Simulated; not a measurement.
# Au4Sb8, PBE: a self-consistent calculation at fixed positions

Program: an electronic-structure code (development build), plane waves with its own PAW datasets. The cell is strained, with displaced atoms. It was generated, and needn't be a real material.

## Input

Lengths are in Å, energies in eV and positions fractional. Keys for the starting density, mixing and convergence are left out.

```yaml
crystal:
  lattice:
    - [6.431358, -0.019439, 0.067824]
    - [-0.019439, 6.996965, 0.05228]
    - [0.067824, 0.05228, 6.619399]
  atoms:
    - { symbol: Au, position: [0.001454, 0.994802, 0.939473] }
    - { symbol: Au, position: [0.493933, 0.953534, 0.522353] }
    - { symbol: Au, position: [0.473997, 0.501493, 0.026636] }
    - { symbol: Au, position: [0.997012, 0.478351, 0.545286] }
    - { symbol: Sb, position: [0.421392, 0.385562, 0.389091] }
    - { symbol: Sb, position: [0.12939, 0.58162, 0.860511] }
    - { symbol: Sb, position: [0.885662, 0.083178, 0.595666] }
    - { symbol: Sb, position: [0.675539, 0.842461, 0.110334] }
    - { symbol: Sb, position: [0.58203, 0.653265, 0.644869] }
    - { symbol: Sb, position: [0.875426, 0.387536, 0.075738] }
    - { symbol: Sb, position: [0.078582, 0.859821, 0.353747] }
    - { symbol: Sb, position: [0.331483, 0.144467, 0.858316] }
kpoints:
  mp_grid: { grid: [3, 3, 3], shift: [0.0, 0.0, 0.5] }
magnetization:
  spin_polarized: false
scf:
  occupations: { method: gaussian, width: 0.0277 }
  lower_state_search: "off"
hamiltonian:
  pseudopotentials: { kind: paw }
  xc: pbe
basis:
  ecutwfc: 420
```

## Result

- Free energy: -104468.4652 eV per cell, -8705.7054 eV per atom (its zero depends on the PAW datasets)
- Energy extrapolated to zero smearing: -104468.4639 eV per cell
- Valence electrons: 196
- k-points at the start of the run: 14
- Spin: not polarised

Electrons near each atom are the smooth valence density's integral over a sphere (radii in Å: Au 1.40, Sb 1.40). The spheres may overlap, only waves up to 11 Å⁻¹ are summed, and the values aren't ionic charges.

| Atom | Electrons |
|---|---|
| Au 1 | 18.21 |
| Au 2 | 18.07 |
| Au 3 | 18.11 |
| Au 4 | 17.95 |
| Sb 5 | 13.11 |
| Sb 6 | 13.45 |
| Sb 7 | 13.31 |
| Sb 8 | 13.08 |
| Sb 9 | 13.34 |
| Sb 10 | 13.16 |
| Sb 11 | 13.13 |
| Sb 12 | 13.17 |

Long-wave Fourier components of the smooth valence density, as its integral over the cell times exp(-iG·r), in electrons:

| h k l | d, Å | Re | Im |
|---|---|---|---|
| 0 1 0 | 6.996 | -4.41 | 7.65 |
| 0 0 1 | 6.618 | 0.87 | 15.4 |
| 1 0 0 | 6.430 | 4.69 | -0.61 |
| 0 1 1 | 4.845 | -4.58 | 0.20 |
| 0 1 -1 | 4.771 | -11.2 | -7.82 |
| 1 -1 0 | 4.749 | 15.8 | 11.7 |
| 1 1 0 | 4.720 | 1.33 | 0.60 |
| 1 0 1 | 4.661 | 12.8 | 6.00 |
| 1 0 -1 | 4.564 | -2.37 | -8.05 |
| 1 1 1 | 3.890 | 25.5 | -8.54 |
| 1 -1 1 | 3.867 | 17.6 | -8.84 |
| 1 -1 -1 | 3.849 | 34.9 | 0.81 |
| 1 1 -1 | 3.797 | 10.6 | 10.1 |
| 0 2 0 | 3.498 | 51.2 | 13.9 |

This state isn't known to be the ground state.
